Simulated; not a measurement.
# Al4O8Zn2, r2SCAN: a self-consistent calculation at fixed positions

Program: an electronic-structure code (development build), plane waves with its own PAW datasets. The cell is a known structure type with other elements put in, then strained and with its atoms displaced. It was generated, and needn't be a real material.

## Input

Lengths are in Å, energies in eV and positions fractional. Keys for the starting density, mixing and convergence are left out.

```yaml
crystal:
  lattice:
    - [0.006399, 4.150901, 4.146539]
    - [4.228661, 0.02139, 4.131548]
    - [4.204, 4.111249, 0.046052]
  atoms:
    - { symbol: Al, position: [0.640418, 0.624325, 0.599433] }
    - { symbol: Al, position: [0.143835, 0.630711, 0.621314] }
    - { symbol: Al, position: [0.641068, 0.656464, 0.10827] }
    - { symbol: Al, position: [0.620421, 0.137875, 0.615481] }
    - { symbol: O, position: [0.361659, 0.37342, 0.381264] }
    - { symbol: O, position: [0.374735, 0.863602, 0.903005] }
    - { symbol: O, position: [0.387104, 0.373703, 0.853479] }
    - { symbol: O, position: [0.850029, 0.374576, 0.891402] }
    - { symbol: O, position: [0.851218, 0.391502, 0.387334] }
    - { symbol: O, position: [0.886298, 0.861735, 0.872708] }
    - { symbol: O, position: [0.386959, 0.823293, 0.384574] }
    - { symbol: O, position: [0.868226, 0.85207, 0.425394] }
    - { symbol: Zn, position: [0.994614, 0.014643, 0.99857] }
    - { symbol: Zn, position: [0.245095, 0.285193, 0.232529] }
kpoints:
  mp_grid: { grid: [4, 4, 4], shift: [0.5, 0.5, 0.5] }
magnetization:
  spin_polarized: false
scf:
  occupations: { method: fermi_dirac }
  lower_state_search: "off"
hamiltonian:
  pseudopotentials: { kind: paw }
  xc: r2scan
basis:
  ecutwfc: 500
```

## Result

- Free energy: -13377.0550 eV per cell, -955.5039 eV per atom (its zero depends on the PAW datasets)
- Energy extrapolated to zero smearing: -13377.0550 eV per cell
- Valence electrons: 84
- k-points at the start of the run: 32
- Spin: not polarised

Electrons near each atom are the smooth valence density's integral over a sphere (radii in Å: Al 1.40, O 0.95, Zn 1.40). The spheres may overlap, only waves up to 11 Å⁻¹ are summed, and the values aren't ionic charges.

| Atom | Electrons |
|---|---|
| Al 1 | 3.06 |
| Al 2 | 3.14 |
| Al 3 | 3.12 |
| Al 4 | 2.65 |
| O 5 | 5.83 |
| O 6 | 5.77 |
| O 7 | 5.84 |
| O 8 | 5.81 |
| O 9 | 5.85 |
| O 10 | 5.83 |
| O 11 | 5.88 |
| O 12 | 5.83 |
| Zn 13 | 12.66 |
| Zn 14 | 12.55 |

Long-wave Fourier components of the smooth valence density, as the integral over the cell of the density times exp(-iG·r), in electrons:

| h k l | d, Å | Re | Im |
|---|---|---|---|
| 1 1 1 | 4.820 | 7.26 | 6.44 |
| 1 0 0 | 4.810 | 7.06 | -6.53 |
| 0 1 0 | 4.786 | 3.04 | -6.24 |
| 0 0 1 | 4.748 | 7.87 | -6.60 |
| 0 1 1 | 4.213 | 2.22 | 0.49 |
| 1 0 1 | 4.120 | -0.81 | -0.64 |
| 1 1 0 | 4.116 | 1.57 | 1.36 |
| 1 2 1 | 2.955 | 16.8 | -7.60 |
| 1 -1 0 | 2.952 | 16.8 | 2.16 |
| 1 1 2 | 2.939 | 16.9 | -0.76 |
| 2 1 1 | 2.934 | 16.5 | 0.03 |
| 1 0 -1 | 2.933 | 17.0 | -1.60 |
| 0 1 -1 | 2.890 | 16.7 | -5.50 |
| 1 2 2 | 2.535 | 3.55 | -6.31 |

This state isn't known to be the ground state.
